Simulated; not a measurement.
# Ni2O, PBE: a self-consistent calculation at fixed positions

Program: an electronic-structure code (development build), plane waves with its own PAW datasets. The system is an isolated atom, molecule or cluster in a periodic box.

## Input

Lengths are in Å, energies in eV and positions fractional. Keys for the starting density, mixing and convergence are left out.

```yaml
crystal:
  lattice:
    - [15.057665, 0.0, 0.0]
    - [0.0, 13.968346, 0.0]
    - [0.0, 0.0, 12.167826]
  atoms:
    - { symbol: Ni, position: [0.398174676, 0.57077375, 0.500882421] }
    - { symbol: O, position: [0.507390265, 0.512832091, 0.492740523] }
    - { symbol: Ni, position: [0.601825324, 0.42922625, 0.507259477] }
kpoints:
  mp_grid: { grid: [1, 1, 1], shift: [0.0, 0.0, 0.0] }
magnetization:
  spin_polarized: false
scf:
  occupations: { method: fermi_dirac }
  lower_state_search: "off"
hamiltonian:
  pseudopotentials: { kind: paw }
  xc: pbe
basis:
  ecutwfc: 420
```

## Result

- Free energy: -12238.6361 eV per cell, -4079.5454 eV per atom (its zero depends on the PAW datasets)
- Energy extrapolated to zero smearing: -12238.4286 eV per cell
- Valence electrons: 42
- k-points at the start of the run: 1
- Spin: not polarised

Electrons near each atom are the smooth valence density's integral over a sphere (radii in Å: Ni 1.38, O 0.95). The spheres may overlap, only waves up to 11 Å⁻¹ are summed, and the values aren't ionic charges.

| Atom | Electrons |
|---|---|
| Ni 1 | 17.24 |
| O 2 | 5.50 |
| Ni 3 | 17.22 |

Long-wave Fourier components of the smooth valence density, as its integral over the cell times exp(-iG·r), in electrons:

| h k l | d, Å | Re | Im |
|---|---|---|---|
| 1 0 0 | 15.058 | -34.6 | 0.29 |
| 0 1 0 | 13.968 | -37.9 | 0.50 |
| 0 0 1 | 12.168 | -41.1 | 0.61 |
| 1 1 0 | 10.241 | 40.0 | -0.78 |
| 1 -1 0 | 10.241 | 22.6 | 0.21 |
| 1 0 1 | 9.464 | 33.4 | -0.70 |
| 1 0 -1 | 9.464 | 34.2 | 0.16 |
| 0 1 1 | 9.175 | 37.4 | -1.01 |
| 0 1 -1 | 9.175 | 36.8 | 0.02 |
| 1 1 1 | 7.835 | -39.1 | 1.34 |
| 1 1 -1 | 7.835 | -39.3 | 0.19 |
| 1 -1 1 | 7.835 | -21.5 | -0.08 |
| 1 -1 -1 | 7.835 | -22.7 | -0.36 |
| 2 0 0 | 7.529 | 15.9 | -0.55 |

This state isn't known to be the ground state.
